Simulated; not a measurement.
# BrSmBi2O4, PBE: a self-consistent calculation at fixed positions

Program: an electronic-structure code (development build), plane waves with its own PAW datasets. The cell matches entry 1526512 of the Crystallography Open Database, at 1.004 times its volume per atom.

## Input

Lengths are in Å, energies in eV and positions fractional. Keys for the starting density, mixing and convergence are left out.

```yaml
crystal:
  lattice:
    - [3.91329364, 0.0, 0.0]
    - [0.0, 3.91329364, 0.0]
    - [0.0, 0.0, 9.20551165]
  atoms:
    - { symbol: Br, position: [0.0, 0.0, 0.5] }
    - { symbol: Sm, position: [0.0, 0.0, 0.0], spin: 5, spin_axis: [0.97263, -0.08854, -0.21483] }
    - { symbol: Bi, position: [0.5, 0.5, 0.7256] }
    - { symbol: Bi, position: [0.5, 0.5, 0.2744] }
    - { symbol: O, position: [0.5, 0.0, 0.841] }
    - { symbol: O, position: [0.0, 0.5, 0.841] }
    - { symbol: O, position: [0.5, 0.0, 0.159] }
    - { symbol: O, position: [0.0, 0.5, 0.159] }
kpoints:
  mp_grid: { grid: [5, 5, 2], shift: [0.5, 0.5, 0.0] }
magnetization:
  noncollinear: true
  spin_orbit: false
scf:
  occupations: { method: fermi_dirac }
hamiltonian:
  pseudopotentials: { kind: paw }
  xc: pbe
basis:
  ecutwfc: 420
```

## Result

- Free energy: -38095.3100 eV per cell, -4761.9137 eV per atom (its zero depends on the PAW datasets)
- Energy extrapolated to zero smearing: -38095.2284 eV per cell
- Valence electrons: 77
- k-points at the start of the run: 12
- Spin: spinor wavefunctions
- Total spin moment of the cell: about (4.9, -0.4, -1.1) μB

Electrons near each atom are the smooth valence density's integral over a sphere (radii in Å: Br 1.40, Sm 1.40, Bi 1.40, O 0.95). The spheres may overlap, only waves up to 11 Å⁻¹ are summed, and the values aren't ionic charges. The spin moments are the program's own, under a smooth weight round each atom that overlaps its neighbours', so an atom can show some of a neighbour's spin and they needn't add up to the total.

| Atom | Electrons | Spin moment (x, y, z), μB |
|---|---|---|
| Br 1 | 6.07 | 0.00, 0.00, 0.00 |
| Sm 2 | 13.69 | 4.72, -0.43, -1.04 |
| Bi 3 | 12.74 | 0.00, 0.00, 0.00 |
| Bi 4 | 12.74 | 0.00, 0.00, 0.00 |
| O 5 | 5.69 | 0.00, 0.00, 0.00 |
| O 6 | 5.69 | 0.00, 0.00, 0.00 |
| O 7 | 5.69 | 0.00, 0.00, 0.00 |
| O 8 | 5.69 | 0.00, 0.00, 0.00 |

Long-wave Fourier components of the smooth valence density, as its integral over the cell times exp(-iG·r), in electrons:

| h k l | d, Å | Re | Im |
|---|---|---|---|
| 0 0 1 | 9.206 | 16.8 | 0.00 |
| 0 0 2 | 4.603 | -13.1 | 0.00 |
| 0 1 0 | 3.913 | -4.60 | 0.00 |
| 1 0 0 | 3.913 | -4.60 | 0.00 |
| 0 1 1 | 3.601 | 9.28 | 0.00 |
| 0 1 -1 | 3.601 | 9.28 | 0.00 |
| 1 0 1 | 3.601 | 9.28 | 0.00 |
| 1 0 -1 | 3.601 | 9.28 | 0.00 |
| 0 0 3 | 3.068 | -5.13 | 0.00 |
| 0 1 2 | 2.981 | 26.3 | 0.00 |
| 0 1 -2 | 2.981 | 26.3 | 0.00 |
| 1 0 2 | 2.981 | 26.3 | 0.00 |
| 1 0 -2 | 2.981 | 26.3 | 0.00 |
| 1 1 0 | 2.767 | 7.61 | 0.00 |

This state isn't known to be the ground state. An open f shell has many self-consistent states, and a run often ends in a higher one.
